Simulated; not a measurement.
# Sm2Pt4, PBE: a self-consistent calculation at fixed positions

Program: an electronic-structure code (development build), plane waves with its own PAW datasets. The cell matches entry 1537935 of the Crystallography Open Database, at 0.987 times its volume per atom.

## Input

Lengths are in Å, energies in eV and positions fractional. Keys for the starting density, mixing and convergence are left out.

```yaml
crystal:
  lattice:
    - [0.0, 3.813461, 3.813461]
    - [3.813461, 0.0, 3.813461]
    - [3.813461, 3.813461, 0.0]
  atoms:
    - { symbol: Sm, position: [0.0, 0.0, 0.0] }
    - { symbol: Sm, position: [0.25, 0.25, 0.25] }
    - { symbol: Pt, position: [0.625, 0.625, 0.625] }
    - { symbol: Pt, position: [0.125, 0.625, 0.625] }
    - { symbol: Pt, position: [0.625, 0.625, 0.125] }
    - { symbol: Pt, position: [0.625, 0.125, 0.625] }
kpoints:
  mp_grid: { grid: [4, 4, 4], shift: [0.0, 0.0, 0.0] }
magnetization:
  spin_polarized: false
scf:
  occupations: { method: fermi_dirac }
  lower_state_search: "off"
hamiltonian:
  pseudopotentials: { kind: paw }
  xc: pbe
basis:
  ecutwfc: 420
```

## Result

- Free energy: -66578.6152 eV per cell, -11096.4359 eV per atom (its zero depends on the PAW datasets)
- Energy extrapolated to zero smearing: -66577.8559 eV per cell
- Valence electrons: 104
- k-points at the start of the run: 8
- Spin: not polarised

Electrons near each atom are the smooth valence density's integral over a sphere (radii in Å: Sm 1.40, Pt 1.40). The spheres may overlap, only waves up to 11 Å⁻¹ are summed, and the values aren't ionic charges.

| Atom | Electrons |
|---|---|
| Sm 1 | 13.79 |
| Sm 2 | 13.79 |
| Pt 3 | 17.15 |
| Pt 4 | 17.15 |
| Pt 5 | 17.15 |
| Pt 6 | 17.15 |

Long-wave Fourier components of the smooth valence density, as its integral over the cell times exp(-iG·r), in electrons:

| h k l | d, Å | Re | Im |
|---|---|---|---|
| 1 1 1 | 4.403 | -8.32 | -8.32 |
| 0 0 1 | 4.403 | -8.32 | 8.32 |
| 0 1 0 | 4.403 | -8.32 | 8.32 |
| 1 0 0 | 4.403 | -8.32 | 8.32 |
| 1 1 2 | 2.696 | 15.3 | 0.00 |
| 1 2 1 | 2.696 | 15.3 | 0.00 |
| 1 -1 0 | 2.696 | 15.3 | 0.00 |
| 2 1 1 | 2.696 | 15.3 | 0.00 |
| 0 1 -1 | 2.696 | 15.3 | 0.00 |
| 1 0 -1 | 2.696 | 15.3 | 0.00 |
| 0 2 1 | 2.300 | 17.6 | 17.6 |
| 1 2 2 | 2.300 | 17.6 | -17.6 |
| 2 0 1 | 2.300 | 17.6 | 17.6 |
| 2 1 2 | 2.300 | 17.6 | -17.6 |

This state isn't known to be the ground state.
